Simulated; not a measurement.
# Tl3Pd3Gd3, a composed functional +U: a self-consistent calculation at fixed positions

Program: an electronic-structure code (development build), plane waves with its own PAW datasets. The cell is a slab in vacuum. It was generated, and needn't be a real material.

## Input

Lengths are in Å, energies in eV and positions fractional. Keys for the starting density, mixing and convergence are left out.

```yaml
crystal:
  lattice:
    - [3.752292, 0.0, 0.0]
    - [0.122536, -7.605292, 0.0]
    - [0.0, 0.0, 22.10533721]
  atoms:
    - { symbol: Tl, position: [0.069342, 0.833843, 0.38452252] }
    - { symbol: Tl, position: [0.996622, 0.340626, 0.5494957] }
    - { symbol: Tl, position: [0.083143, 0.647748, 0.60412889] }
    - { symbol: Pd, position: [0.486729, 0.426312, 0.61547748], spin: 1.0 }
    - { symbol: Pd, position: [0.004528, 0.412014, 0.413305], spin: 1.0 }
    - { symbol: Pd, position: [0.058372, 0.927909, 0.49990886], spin: 1.0 }
    - { symbol: Gd, position: [0.405195, 0.635495, 0.47552679], spin: 7.0 }
    - { symbol: Gd, position: [0.45211, 0.131374, 0.43857422], spin: 7.0 }
    - { symbol: Gd, position: [0.450927, 0.006475, 0.59651811], spin: 7.0 }
kpoints:
  mp_grid: { grid: [5, 3, 1], shift: [0.5, 0.5, 0.0] }
magnetization:
  spin_polarized: true
scf:
  occupations: { method: fermi_dirac }
hamiltonian:
  pseudopotentials: { kind: paw }
  xc: { exchange: rpbe, correlation: pbe }
  hubbard:
    projectors: all-electron-ortho-atomic
    sites: [{ species: Gd, l: f, u_eff: 2.48 }]
efield:
  axis: 3
  dipole_correction: true
basis:
  ecutwfc: 420
```

## Result

- Free energy: -83345.6832 eV per cell, -9260.6315 eV per atom (its zero depends on the PAW datasets)
- Energy extrapolated to zero smearing: -83345.5748 eV per cell
- Valence electrons: 147
- k-points at the start of the run: 8
- Spin: collinear
- Total spin moment of the cell: about 22.3 μB

Electrons near each atom are the smooth valence density's integral over a sphere (radii in Å: Tl 1.40, Pd 1.40, Gd 1.40). The spheres may overlap, only waves up to 11 Å⁻¹ are summed, and the values aren't ionic charges. The spin moments are the program's own, from other spheres that don't overlap.

| Atom | Electrons | Spin moment, μB |
|---|---|---|
| Tl 1 | 11.42 | 0.02 |
| Tl 2 | 11.68 | 0.00 |
| Tl 3 | 11.71 | 0.00 |
| Pd 4 | 17.74 | 0.01 |
| Pd 5 | 17.28 | 0.00 |
| Pd 6 | 17.62 | 0.00 |
| Gd 7 | 15.90 | 7.00 |
| Gd 8 | 15.85 | 6.98 |
| Gd 9 | 15.71 | 7.05 |

Long-wave Fourier components of the smooth valence density, as the integral over the cell of the density times exp(-iG·r), in electrons:

| h k l | d, Å | Re | Im |
|---|---|---|---|
| 0 0 1 | 22.105 | -127 | 6.50 |
| 0 0 2 | 11.053 | 76.7 | -7.56 |
| 0 1 0 | 7.605 | -5.29 | 0.26 |
| 0 0 3 | 7.368 | -19.0 | 1.20 |
| 0 1 1 | 7.192 | 4.79 | -6.14 |
| 0 1 -1 | 7.192 | 0.46 | 5.65 |
| 0 1 2 | 6.265 | 1.67 | 8.25 |
| 0 1 -2 | 6.265 | 6.14 | -6.53 |
| 0 0 4 | 5.526 | -23.0 | 10.0 |
| 0 1 3 | 5.292 | -10.8 | -6.76 |
| 0 1 -3 | 5.292 | -10.7 | -0.01 |
| 0 1 4 | 4.471 | 17.3 | 5.16 |
| 0 1 -4 | 4.471 | 11.8 | 11.6 |
| 0 0 5 | 4.421 | 37.7 | -20.6 |

This state isn't known to be the ground state.
